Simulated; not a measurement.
# Sc2B4Os2P4, a composed functional: a self-consistent calculation at fixed positions

Program: an electronic-structure code (development build), plane waves with its own PAW datasets. The cell is a stack of two films. It was generated, and needn't be a real material.

## Input

Lengths are in Å, energies in eV and positions fractional. Keys for the starting density, mixing and convergence are left out.

```yaml
crystal:
  lattice:
    - [5.48918, -0.010467, -0.007228]
    - [0.006303, -3.267424, -0.011805]
    - [-0.012931, 0.035071, 9.749325]
  atoms:
    - { symbol: Sc, position: [0.052671, 0.646612, 0.099355] }
    - { symbol: Sc, position: [0.544765, 0.633837, 0.277414] }
    - { symbol: B, position: [0.396088, 0.086538, 0.089389] }
    - { symbol: B, position: [0.867506, 0.116311, 0.29128] }
    - { symbol: B, position: [0.733763, 0.119801, 0.091868] }
    - { symbol: B, position: [0.219342, 0.102777, 0.272538] }
    - { symbol: Os, position: [0.923679, 0.70405, 0.798265] }
    - { symbol: Os, position: [0.405579, 0.142492, 0.527183] }
    - { symbol: P, position: [0.080403, 0.707939, 0.456879] }
    - { symbol: P, position: [0.737346, 0.692878, 0.602254] }
    - { symbol: P, position: [0.578484, 0.18985, 0.864277] }
    - { symbol: P, position: [0.239952, 0.198149, 0.721386] }
kpoints:
  mp_grid: { grid: [4, 6, 2], shift: [0.5, 0.0, 0.0] }
magnetization:
  spin_polarized: false
scf:
  occupations: { method: fermi_dirac }
  lower_state_search: "off"
hamiltonian:
  pseudopotentials: { kind: paw }
  xc: { exchange: b88, correlation: lda }
basis:
  ecutwfc: 420
```

## Result

- Free energy: -31084.0276 eV per cell, -2590.3356 eV per atom (its zero depends on the PAW datasets)
- Energy extrapolated to zero smearing: -31083.9242 eV per cell
- Valence electrons: 86
- k-points at the start of the run: 24
- Spin: not polarised

Electrons near each atom are the smooth valence density's integral over a sphere (radii in Å: Sc 1.40, B 1.15, Os 1.40, P 1.39). The spheres may overlap, only waves up to 11 Å⁻¹ are summed, and the values aren't ionic charges.

| Atom | Electrons |
|---|---|
| Sc 1 | 9.77 |
| Sc 2 | 9.83 |
| B 3 | 2.75 |
| B 4 | 2.70 |
| B 5 | 2.77 |
| B 6 | 2.82 |
| Os 7 | 15.01 |
| Os 8 | 15.17 |
| P 9 | 4.64 |
| P 10 | 4.99 |
| P 11 | 4.48 |
| P 12 | 5.17 |

Long-wave Fourier components of the smooth valence density, as its integral over the cell times exp(-iG·r), in electrons:

| h k l | d, Å | Re | Im |
|---|---|---|---|
| 0 0 1 | 9.749 | -5.96 | 1.64 |
| 1 0 0 | 5.489 | 0.42 | -1.40 |
| 0 0 2 | 4.875 | -5.99 | -4.16 |
| 1 0 -1 | 4.788 | 19.0 | -1.44 |
| 1 0 1 | 4.778 | 10.9 | 15.8 |
| 1 0 -2 | 3.650 | -1.14 | -10.5 |
| 1 0 2 | 3.640 | -14.0 | -9.20 |
| 0 1 0 | 3.267 | -0.04 | 8.40 |
| 0 0 3 | 3.250 | -15.0 | -2.54 |
| 0 1 -1 | 3.105 | -6.36 | 5.87 |
| 0 1 1 | 3.091 | -5.99 | 10.6 |
| 1 1 0 | 2.812 | -15.4 | 10.4 |
| 1 -1 0 | 2.803 | 1.31 | -19.8 |
| 1 0 -3 | 2.800 | -2.16 | 20.8 |

This state isn't known to be the ground state.
